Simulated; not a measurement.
# Eu4Cd2Ge4, PBE: a self-consistent calculation at fixed positions

Program: an electronic-structure code (development build), plane waves with its own PAW datasets. The cell is a known structure type with other elements put in, at an estimated volume. It was generated, and needn't be a real material.

## Input

Lengths are in Å, energies in eV and positions fractional. Keys for the starting density, mixing and convergence are left out.

```yaml
crystal:
  lattice:
    - [7.39595845, 0.0, 0.0]
    - [0.0, 7.39595845, 0.0]
    - [0.0, 0.0, 4.26219368]
  atoms:
    - { symbol: Eu, position: [0.17858, 0.67858, 0.5], spin: 7.0 }
    - { symbol: Eu, position: [0.32142, 0.17858, 0.5], spin: 7.0 }
    - { symbol: Eu, position: [0.82142, 0.32142, 0.5], spin: -7.0 }
    - { symbol: Eu, position: [0.67858, 0.82142, 0.5], spin: -7.0 }
    - { symbol: Cd, position: [0.0, 0.0, 0.0] }
    - { symbol: Cd, position: [0.5, 0.5, 0.0] }
    - { symbol: Ge, position: [0.37909, 0.87909, 0.0] }
    - { symbol: Ge, position: [0.12091, 0.37909, 0.0] }
    - { symbol: Ge, position: [0.62091, 0.12091, 0.0] }
    - { symbol: Ge, position: [0.87909, 0.62091, 0.0] }
kpoints:
  mp_grid: { grid: [3, 3, 4], shift: [0.0, 0.0, 0.5] }
magnetization:
  spin_polarized: true
scf:
  occupations: { method: fermi_dirac, width: 0.0143 }
  lower_state_search: "off"
hamiltonian:
  pseudopotentials: { kind: paw }
  xc: pbe
basis:
  ecutwfc: 420
```

## Result

- Free energy: -68760.2993 eV per cell, -6876.0299 eV per atom (its zero depends on the PAW datasets)
- Energy extrapolated to zero smearing: -68760.2927 eV per cell
- Valence electrons: 164
- k-points at the start of the run: 8
- Spin: collinear
- Total spin moment of the cell: about 0.0 μB

Electrons near each atom are the smooth valence density's integral over a sphere (radii in Å: Eu 1.40, Cd 1.40, Ge 1.40). The spheres may overlap, only waves up to 11 Å⁻¹ are summed, and the values aren't ionic charges. The spin moments are the program's own, from other spheres that don't overlap.

| Atom | Electrons | Spin moment, μB |
|---|---|---|
| Eu 1 | 14.85 | 6.62 |
| Eu 2 | 14.85 | 6.62 |
| Eu 3 | 14.85 | -6.62 |
| Eu 4 | 14.85 | -6.62 |
| Cd 5 | 18.71 | 0.00 |
| Cd 6 | 18.71 | 0.00 |
| Ge 7 | 13.06 | -0.02 |
| Ge 8 | 13.06 | -0.02 |
| Ge 9 | 13.06 | 0.02 |
| Ge 10 | 13.06 | 0.02 |

Long-wave Fourier components of the smooth valence density, as its integral over the cell times exp(-iG·r), in electrons:

| h k l | d, Å | Re | Im |
|---|---|---|---|
| 1 1 0 | 5.230 | -1.39 | 0.00 |
| 1 -1 0 | 5.230 | -1.39 | 0.00 |
| 0 0 1 | 4.262 | 28.3 | 0.00 |
| 0 2 0 | 3.698 | 4.23 | 0.00 |
| 2 0 0 | 3.698 | 4.22 | 0.00 |
| 1 2 0 | 3.308 | -1.21 | 0.00 |
| 1 -2 0 | 3.308 | 1.21 | 0.00 |
| 2 1 0 | 3.308 | 1.21 | 0.00 |
| 2 -1 0 | 3.308 | -1.21 | 0.00 |
| 1 1 1 | 3.304 | 15.1 | 0.00 |
| 1 1 -1 | 3.304 | 15.1 | 0.00 |
| 1 -1 1 | 3.304 | 15.1 | 0.00 |
| 1 -1 -1 | 3.304 | 15.1 | 0.00 |
| 0 2 1 | 2.793 | 50.0 | 0.00 |

This state isn't known to be the ground state.
